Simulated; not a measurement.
# VF3Rb, HSE06: a self-consistent calculation at fixed positions

Program: an electronic-structure code (development build), plane waves with its own PAW datasets. The cell is a known structure type with other elements put in, then strained and with its atoms displaced. It was generated, and needn't be a real material.

## Input

Lengths are in Å, energies in eV and positions fractional. Keys for the starting density, mixing and convergence are left out.

```yaml
crystal:
  lattice:
    - [4.246414, 0.022001, 0.055289]
    - [0.022001, 4.359075, 0.003032]
    - [0.055289, 0.003032, 4.191707]
  atoms:
    - { symbol: V, position: [0.51178, 0.484979, 0.520466], spin: 2.0 }
    - { symbol: F, position: [0.498941, 0.500272, 0.00771], spin: 0.0 }
    - { symbol: F, position: [0.978566, 0.515282, 0.50287], spin: 0.0 }
    - { symbol: F, position: [0.508619, 0.019713, 0.498799], spin: 0.0 }
    - { symbol: Rb, position: [0.997729, 0.999528, 0.994892], spin: 0.0 }
kpoints:
  mp_grid: { grid: [3, 3, 3], shift: [0, 0, 0] }
magnetization:
  spin_polarized: true
scf:
  occupations: { method: fermi_dirac, width: 0.035 }
hamiltonian:
  pseudopotentials: { kind: paw }
  xc: hse06
basis:
  ecutwfc: 420
```

## Result

The hybrid ran on the mesh above. Its free energy and density were then corrected to a 4×4×4 mesh, by adding the change that a PBE run showed between the two meshes.

- Free energy: -8611.8725 eV per cell, -1722.3745 eV per atom (its zero depends on the PAW datasets)
- Valence electrons: 43
- k-points at the start of the run: 14
- Spin: collinear
- Total spin moment of the cell: about 3.0 μB

Electrons near each atom are the smooth valence density's integral over a sphere (radii in Å: V 1.40, F 0.96, Rb 1.40). The spheres may overlap, only waves up to 11 Å⁻¹ are summed, and the values aren't ionic charges. The spin moments are the program's own, from other spheres that don't overlap.

| Atom | Electrons | Spin moment, μB |
|---|---|---|
| V 1 | 12.15 | 2.20 |
| F 2 | 6.77 | 0.03 |
| F 3 | 6.77 | 0.02 |
| F 4 | 6.76 | 0.02 |
| Rb 5 | 7.47 | 0.00 |

Long-wave Fourier components of the smooth valence density, as its integral over the cell times exp(-iG·r), in electrons:

| h k l | d, Å | Re | Im |
|---|---|---|---|
| 0 1 0 | 4.359 | -10.5 | -1.11 |
| 1 0 0 | 4.245 | -10.5 | 1.99 |
| 0 0 1 | 4.191 | -10.4 | 1.23 |
| 1 1 0 | 3.057 | 7.23 | 1.06 |
| 1 -1 0 | 3.026 | 7.09 | -3.01 |
| 0 1 1 | 3.023 | 7.06 | 0.16 |
| 1 0 1 | 3.022 | 6.91 | -2.19 |
| 0 1 -1 | 3.019 | 6.86 | 1.79 |
| 1 0 -1 | 2.944 | 6.90 | -1.11 |
| 1 1 1 | 2.493 | 10.6 | 0.00 |
| 1 -1 1 | 2.474 | 10.7 | 3.52 |
| 1 1 -1 | 2.447 | 10.4 | -1.49 |
| 1 -1 -1 | 2.433 | 10.2 | 2.01 |
| 0 2 0 | 2.179 | 21.6 | -0.72 |

This state isn't known to be the ground state. A hybrid can settle in a wrong state on a partly filled d or f shell, so these values are doubtful.
